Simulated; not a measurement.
# PrSi2B2, revPBE: a self-consistent calculation at fixed positions

Program: an electronic-structure code (development build), plane waves with its own PAW datasets. The cell is a known structure type with other elements put in, then strained and with its atoms displaced. It was generated, and needn't be a real material.

## Input

Lengths are in Å, energies in eV and positions fractional. Keys for the starting density, mixing and convergence are left out.

```yaml
crystal:
  lattice:
    - [-0.0228, 3.925041, 0.018794]
    - [3.881445, -0.0228, 0.016646]
    - [1.909613, 1.928868, -4.446582]
  atoms:
    - { symbol: Pr, position: [0.011998, 0.999106, 0.96352] }
    - { symbol: Si, position: [0.36295, 0.390797, 0.19196] }
    - { symbol: Si, position: [0.583139, 0.642677, 0.819747] }
    - { symbol: B, position: [0.716201, 0.2415, 0.537347] }
    - { symbol: B, position: [0.244173, 0.758564, 0.491529] }
kpoints:
  mp_grid: { grid: [5, 5, 4], shift: [0.0, 0.5, 0.5] }
magnetization:
  spin_polarized: false
scf:
  occupations: { method: fermi_dirac }
  lower_state_search: "off"
hamiltonian:
  pseudopotentials: { kind: paw }
  xc: revpbe
basis:
  ecutwfc: 420
```

## Result

- Free energy: -8524.4795 eV per cell, -1704.8959 eV per atom (its zero depends on the PAW datasets)
- Energy extrapolated to zero smearing: -8524.3620 eV per cell
- Valence electrons: 27
- k-points at the start of the run: 50
- Spin: not polarised

Electrons near each atom are the smooth valence density's integral over a sphere (radii in Å: Pr 1.40, Si 1.40, B 1.15). The spheres may overlap, only waves up to 11 Å⁻¹ are summed, and the values aren't ionic charges.

| Atom | Electrons |
|---|---|
| Pr 1 | 10.72 |
| Si 2 | 4.23 |
| Si 3 | 4.45 |
| B 4 | 2.51 |
| B 5 | 2.47 |

Long-wave Fourier components of the smooth valence density, as its integral over the cell times exp(-iG·r), in electrons:

| h k l | d, Å | Re | Im |
|---|---|---|---|
| 0 0 1 | 4.464 | 6.24 | 2.33 |
| 1 0 0 | 3.606 | 4.14 | -1.04 |
| 1 0 1 | 3.580 | 3.76 | 0.66 |
| 0 1 0 | 3.571 | 4.81 | 0.33 |
| 0 1 1 | 3.548 | 3.98 | 2.09 |
| 1 -1 0 | 2.776 | 4.23 | -0.24 |
| 1 1 1 | 2.744 | 4.03 | 0.74 |
| 1 0 -1 | 2.383 | 3.86 | -1.02 |
| 0 1 -1 | 2.372 | 3.28 | -0.83 |
| 1 0 2 | 2.360 | 3.48 | 1.31 |
| 1 -1 -1 | 2.358 | 5.43 | -0.60 |
| 1 -1 1 | 2.357 | 5.47 | 0.67 |
| 0 1 2 | 2.352 | 2.55 | 1.71 |
| 1 1 0 | 2.351 | 5.32 | -0.05 |

This state isn't known to be the ground state.
